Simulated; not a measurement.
# Yb2P2, PBE: a self-consistent calculation at fixed positions

Program: an electronic-structure code (development build), plane waves with its own PAW datasets. The cell is strained, with displaced atoms. It was generated, and needn't be a real material.

## Input

Lengths are in Å, energies in eV and positions fractional. Keys for the starting density, mixing and convergence are left out.

```yaml
crystal:
  lattice:
    - [-2.708132, 5.428605, 2.696352]
    - [2.72554, -0.000311, 2.714382]
    - [2.735922, 2.733545, -0.010694]
  atoms:
    - { symbol: Yb, position: [0.252835, 0.720217, 0.518291] }
    - { symbol: Yb, position: [0.762444, 0.237173, 0.505272] }
    - { symbol: P, position: [0.010164, 0.022176, 0.99349] }
    - { symbol: P, position: [0.500126, 0.524792, 0.969185] }
kpoints:
  mp_grid: { grid: [3, 6, 6], shift: [0.5, 0.5, 0.0] }
magnetization:
  spin_polarized: true
scf:
  occupations: { method: fermi_dirac }
hamiltonian:
  pseudopotentials: { kind: paw }
  xc: pbe
basis:
  ecutwfc: 420
```

## Result

- Free energy: -29105.8931 eV per cell, -7276.4733 eV per atom (its zero depends on the PAW datasets)
- Energy extrapolated to zero smearing: -29105.7604 eV per cell
- Valence electrons: 58
- k-points at the start of the run: 54
- Spin: collinear, with every site's spin moment under 0.01 μB

Electrons near each atom are the smooth valence density's integral over a sphere (radii in Å: Yb 1.40, P 1.39). The spheres may overlap, only waves up to 11 Å⁻¹ are summed, and the values aren't ionic charges.

| Atom | Electrons |
|---|---|
| Yb 1 | 22.22 |
| Yb 2 | 22.16 |
| P 3 | 4.74 |
| P 4 | 4.68 |

Long-wave Fourier components of the smooth valence density, as its integral over the cell times exp(-iG·r), in electrons:

| h k l | d, Å | Re | Im |
|---|---|---|---|
| 1 0 0 | 6.257 | 1.29 | -0.33 |
| 1 0 1 | 3.297 | 0.42 | -0.54 |
| 0 1 1 | 3.290 | 0.43 | -0.30 |
| 0 1 0 | 3.281 | -1.81 | -0.21 |
| 0 0 1 | 3.159 | -29.6 | 3.00 |
| 1 -1 0 | 3.143 | -29.1 | 6.60 |
| 1 1 1 | 3.142 | -29.6 | -0.66 |
| 2 0 0 | 3.129 | -29.4 | 2.96 |
| 1 -1 -1 | 2.726 | 33.5 | -3.31 |
| 2 0 1 | 2.724 | 33.2 | -5.03 |
| 1 1 0 | 2.715 | 33.3 | 2.07 |
| 1 0 -1 | 2.503 | -2.04 | 0.05 |
| 2 -1 0 | 2.495 | -0.17 | -0.11 |
| 2 1 1 | 2.490 | -2.12 | -0.22 |

This state isn't known to be the ground state.
